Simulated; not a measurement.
# Be4Li4P4, r2SCAN: a self-consistent calculation at fixed positions

Program: an electronic-structure code (development build), plane waves with its own PAW datasets. The cell is strained, with displaced atoms. It was generated, and needn't be a real material.

## Input

Lengths are in Å, energies in eV and positions fractional. Keys for the starting density, mixing and convergence are left out.

```yaml
crystal:
  lattice:
    - [3.610327, -0.024995, -6.015923]
    - [-0.023223, 3.598389, 0.001062]
    - [3.63049, -0.021452, 6.028014]
  atoms:
    - { symbol: Be, position: [0.976165, 0.035314, 0.948686] }
    - { symbol: Be, position: [0.542148, 0.013848, 0.528434] }
    - { symbol: Be, position: [0.256299, 0.446313, 0.206349] }
    - { symbol: Be, position: [0.774155, 0.605692, 0.748442] }
    - { symbol: Li, position: [0.425924, 0.059104, 0.076037] }
    - { symbol: Li, position: [0.898369, 0.082478, 0.568105] }
    - { symbol: Li, position: [0.398438, 0.470715, 0.725416] }
    - { symbol: Li, position: [0.834974, 0.569506, 0.145216] }
    - { symbol: P, position: [0.175587, 0.960319, 0.391664] }
    - { symbol: P, position: [0.611395, 0.925414, 0.858063] }
    - { symbol: P, position: [0.121948, 0.529214, 0.9021] }
    - { symbol: P, position: [0.616442, 0.518082, 0.400071] }
kpoints:
  mp_grid: { grid: [3, 5, 3], shift: [0.0, 0.5, 0.0] }
magnetization:
  spin_polarized: false
scf:
  occupations: { method: fermi_dirac }
  lower_state_search: "off"
hamiltonian:
  pseudopotentials: { kind: paw }
  xc: r2scan
basis:
  ecutwfc: 500
```

## Result

- Free energy: -4235.0522 eV per cell, -352.9210 eV per atom (its zero depends on the PAW datasets)
- Energy extrapolated to zero smearing: -4235.0389 eV per cell
- Valence electrons: 40
- k-points at the start of the run: 23
- Spin: not polarised

Electrons near each atom are the smooth valence density's integral over a sphere (radii in Å: Be 1.31, Li 1.40, P 1.39). The spheres may overlap, only waves up to 11 Å⁻¹ are summed, and the values aren't ionic charges.

| Atom | Electrons |
|---|---|
| Be 1 | 2.15 |
| Be 2 | 2.35 |
| Be 3 | 2.30 |
| Be 4 | 2.47 |
| Li 5 | 2.84 |
| Li 6 | 2.92 |
| Li 7 | 3.15 |
| Li 8 | 2.83 |
| P 9 | 4.48 |
| P 10 | 4.89 |
| P 11 | 4.96 |
| P 12 | 4.83 |

Long-wave Fourier components of the smooth valence density, as the integral over the cell of the density times exp(-iG·r), in electrons:

| h k l | d, Å | Re | Im |
|---|---|---|---|
| 0 0 1 | 6.215 | 0.73 | 1.67 |
| 1 0 0 | 6.196 | -2.09 | 0.52 |
| 1 0 -1 | 6.022 | 3.43 | -0.51 |
| 1 0 1 | 3.620 | -0.51 | -1.82 |
| 0 1 0 | 3.598 | -0.35 | 1.31 |
| 1 0 -2 | 3.516 | 0.11 | 0.70 |
| 2 0 -1 | 3.506 | 1.02 | -1.56 |
| 0 1 -1 | 3.128 | -1.30 | 1.03 |
| 1 -1 0 | 3.127 | 1.18 | -0.41 |
| 0 0 2 | 3.107 | 1.25 | 2.18 |
| 0 1 1 | 3.099 | -1.25 | 1.03 |
| 2 0 0 | 3.098 | 0.65 | -0.73 |
| 1 1 0 | 3.096 | -1.43 | -0.19 |
| 1 -1 -1 | 3.090 | 2.25 | 0.49 |

This state isn't known to be the ground state.
